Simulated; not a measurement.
# RbBr, PBE: a self-consistent calculation at fixed positions

Program: an electronic-structure code (development build), plane waves with its own PAW datasets. The cell is a known structure type with other elements put in, at an estimated volume. It was generated, and needn't be a real material.

## Input

Lengths are in Å, energies in eV and positions fractional. Keys for the starting density, mixing and convergence are left out.

```yaml
crystal:
  lattice:
    - [0.0, 3.327531, 3.327531]
    - [3.327531, 0.0, 3.327531]
    - [3.327531, 3.327531, 0.0]
  atoms:
    - { symbol: Rb, position: [0.0, 0.0, 0.0] }
    - { symbol: Br, position: [0.5, 0.5, 0.5] }
kpoints:
  mp_grid: { grid: [5, 5, 5], shift: [0.0, 0.0, 0.0] }
magnetization:
  spin_polarized: false
scf:
  occupations: { method: fermi_dirac, width: 0.0705 }
  lower_state_search: "off"
hamiltonian:
  pseudopotentials: { kind: paw }
  xc: pbe
basis:
  ecutwfc: 420
```

## Result

- Free energy: -6053.9756 eV per cell, -3026.9878 eV per atom (its zero depends on the PAW datasets)
- Energy extrapolated to zero smearing: -6053.9756 eV per cell
- Valence electrons: 16
- k-points at the start of the run: 10
- Spin: not polarised

Electrons near each atom are the smooth valence density's integral over a sphere (radii in Å: Rb 1.40, Br 1.40). The spheres may overlap, only waves up to 11 Å⁻¹ are summed, and the values aren't ionic charges.

| Atom | Electrons |
|---|---|
| Rb 1 | 7.48 |
| Br 2 | 6.13 |

Long-wave Fourier components of the smooth valence density, as its integral over the cell times exp(-iG·r), in electrons:

| h k l | d, Å | Re | Im |
|---|---|---|---|
| 0 0 1 | 3.842 | 1.21 | 0.00 |
| 0 1 0 | 3.842 | 1.21 | 0.00 |
| 1 0 0 | 3.842 | 1.21 | 0.00 |
| 1 1 1 | 3.842 | 1.21 | 0.00 |
| 0 1 1 | 3.328 | 8.22 | 0.00 |
| 1 0 1 | 3.328 | 8.22 | 0.00 |
| 1 1 0 | 3.328 | 8.22 | 0.00 |
| 1 2 1 | 2.353 | 4.31 | 0.00 |
| 2 1 1 | 2.353 | 4.31 | 0.00 |
| 0 1 -1 | 2.353 | 4.31 | 0.00 |
| 1 0 -1 | 2.353 | 4.31 | 0.00 |
| 1 1 2 | 2.353 | 4.31 | 0.00 |
| 1 -1 0 | 2.353 | 4.31 | 0.00 |
| 0 1 2 | 2.007 | 1.13 | 0.00 |

This state isn't known to be the ground state.
